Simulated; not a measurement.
# Bi3Ti2Cu, PBE +U: a self-consistent calculation at fixed positions

Program: an electronic-structure code (development build), plane waves with its own PAW datasets. The cell is a known structure type with other elements put in, then strained and with its atoms displaced. It was generated, and needn't be a real material.

## Input

Lengths are in Å, energies in eV and positions fractional. Keys for the starting density, mixing and convergence are left out.

```yaml
crystal:
  lattice:
    - [4.194507, 0.006668, 0.034766]
    - [0.006668, 4.065701, 0.060131]
    - [0.076594, 0.132473, 8.847088]
  atoms:
    - { symbol: Bi, position: [0.997244, 0.525486, 0.387101] }
    - { symbol: Bi, position: [0.513863, 0.023919, 0.616387] }
    - { symbol: Ti, position: [0.001185, 0.497789, 0.736] }
    - { symbol: Ti, position: [0.484704, 0.983442, 0.269549] }
    - { symbol: Bi, position: [0.502415, 0.495624, 0.004788] }
    - { symbol: Cu, position: [0.995606, 0.008851, 0.999125] }
kpoints:
  mp_grid: { grid: [4, 5, 2], shift: [0.0, 0.5, 0.0] }
magnetization:
  spin_polarized: false
scf:
  occupations: { method: fermi_dirac, width: 0.0275 }
  lower_state_search: "off"
hamiltonian:
  pseudopotentials: { kind: paw }
  xc: pbe
  hubbard:
    projectors: all-electron-ortho-atomic
    sites:
      - { species: Cu, l: d, u_eff: 2.55 }
      - { species: Ti, l: d, u_eff: 6.35 }
basis:
  ecutwfc: 420
```

## Result

- Free energy: -48803.0508 eV per cell, -8133.8418 eV per atom (its zero depends on the PAW datasets)
- Energy extrapolated to zero smearing: -48803.0487 eV per cell
- Valence electrons: 88
- k-points at the start of the run: 22
- Spin: not polarised

Electrons near each atom are the smooth valence density's integral over a sphere (radii in Å: Bi 1.40, Ti 1.40, Cu 1.40). The spheres may overlap, only waves up to 11 Å⁻¹ are summed, and the values aren't ionic charges.

| Atom | Electrons |
|---|---|
| Bi 1 | 12.91 |
| Bi 2 | 12.88 |
| Ti 3 | 10.47 |
| Ti 4 | 10.50 |
| Bi 5 | 12.90 |
| Cu 6 | 18.29 |

Eigenvalues of the Hubbard occupation matrices (for one spin):

- Ti 3 3d: 0.04 0.07 0.10 0.15 0.88
- Ti 4 3d: 0.05 0.07 0.09 0.15 0.90
- Cu 6 3d: 0.97 0.98 0.99 0.99 0.99

Long-wave Fourier components of the smooth valence density, as its integral over the cell times exp(-iG·r), in electrons:

| h k l | d, Å | Re | Im |
|---|---|---|---|
| 0 0 1 | 8.843 | 9.10 | -0.05 |
| 0 0 2 | 4.422 | 12.5 | 0.09 |
| 1 0 0 | 4.194 | 6.02 | 0.78 |
| 0 1 0 | 4.064 | 6.00 | -0.30 |
| 1 0 1 | 3.814 | 5.04 | 4.02 |
| 1 0 -1 | 3.765 | 7.44 | -4.27 |
| 0 1 1 | 3.735 | 8.96 | -4.95 |
| 0 1 -1 | 3.652 | 3.19 | 2.14 |
| 1 0 2 | 3.069 | 7.69 | 14.9 |
| 0 1 2 | 3.038 | 3.60 | -13.6 |
| 1 0 -2 | 3.018 | 6.00 | -11.9 |
| 0 1 -2 | 2.949 | 9.23 | 10.0 |
| 0 0 3 | 2.948 | 35.1 | -1.06 |
| 1 1 0 | 2.923 | -6.92 | 1.09 |

A later search on this cell and these settings reached a lower state, so the state above isn't the ground state.
